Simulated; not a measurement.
# CsMn2Rh2, PBE with spin-orbit coupling: a self-consistent calculation at fixed positions

Program: an electronic-structure code (development build), plane waves with its own PAW datasets. The cell is a known structure type with other elements put in, at an estimated volume. It was generated, and needn't be a real material.

## Input

Lengths are in Å, energies in eV and positions fractional. Keys for the starting density, mixing and convergence are left out.

```yaml
crystal:
  lattice:
    - [0.0, 4.028035, 0.0]
    - [4.028035, 0.0, 0.0]
    - [2.014017, 2.014017, -6.986154]
  atoms:
    - { symbol: Cs, position: [0.0, 0.0, 0.0] }
    - { symbol: Mn, position: [0.75, 0.25, 0.5], spin: 4.5, spin_axis: [0.26695, 0.26695, -0.926] }
    - { symbol: Mn, position: [0.25, 0.75, 0.5], spin: -4.5, spin_axis: [0.26695, 0.26695, -0.926] }
    - { symbol: Rh, position: [0.3362, 0.3362, 0.3276], spin: 1, spin_axis: [0.26695, 0.26695, -0.926] }
    - { symbol: Rh, position: [0.6638, 0.6638, 0.6724], spin: -1, spin_axis: [0.26695, 0.26695, -0.926] }
kpoints:
  mp_grid: { grid: [5, 5, 3], shift: [0.5, 0.5, 0.5] }
magnetization:
  noncollinear: true
  spin_orbit: true
scf:
  occupations: { method: gaussian, width: 0.1442 }
hamiltonian:
  pseudopotentials: { kind: paw_fr }
  xc: pbe
basis:
  ecutwfc: 420
```

## Result

- Free energy: -26279.2001 eV per cell, -5255.8400 eV per atom (its zero depends on the PAW datasets)
- Energy extrapolated to zero smearing: -26279.1698 eV per cell
- Valence electrons: 73
- k-points at the start of the run: 75
- Spin: spinor wavefunctions
- Total spin moment of the cell: about (0.0, 0.0, 0.0) μB

Electrons near each atom are the smooth valence density's integral over a sphere (radii in Å: Cs 1.40, Mn 1.40, Rh 1.40). The spheres may overlap, only waves up to 11 Å⁻¹ are summed, and the values aren't ionic charges. The spin moments are the program's own, under a smooth weight round each atom that overlaps its neighbours', so an atom can show some of a neighbour's spin and they needn't add up to the total.

| Atom | Electrons | Spin moment (x, y, z), μB |
|---|---|---|
| Cs 1 | 6.69 | 0.00, 0.00, 0.00 |
| Mn 2 | 14.80 | 0.34, 0.35, -3.01 |
| Mn 3 | 14.80 | -0.34, -0.35, 3.01 |
| Rh 4 | 16.50 | 0.00, 0.00, 0.00 |
| Rh 5 | 16.50 | 0.00, 0.00, 0.00 |

Long-wave Fourier components of the smooth valence density, as its integral over the cell times exp(-iG·r), in electrons:

| h k l | d, Å | Re | Im |
|---|---|---|---|
| 0 0 1 | 6.986 | -35.2 | 0.00 |
| 0 1 0 | 3.870 | -8.63 | 0.00 |
| 1 0 0 | 3.870 | -8.63 | 0.00 |
| 0 1 1 | 3.870 | -8.63 | 0.00 |
| 1 0 1 | 3.870 | -8.63 | 0.00 |
| 0 0 2 | 3.493 | 13.0 | 0.00 |
| 0 1 -1 | 3.047 | 24.7 | 0.00 |
| 1 0 -1 | 3.047 | 24.7 | 0.00 |
| 0 1 2 | 3.047 | 24.7 | 0.00 |
| 1 0 2 | 3.047 | 24.7 | 0.00 |
| 1 -1 0 | 2.848 | 3.22 | 0.00 |
| 1 1 1 | 2.848 | 3.22 | 0.00 |
| 1 1 0 | 2.638 | 12.2 | 0.00 |
| 1 -1 1 | 2.638 | 12.2 | 0.00 |

This state isn't known to be the ground state.
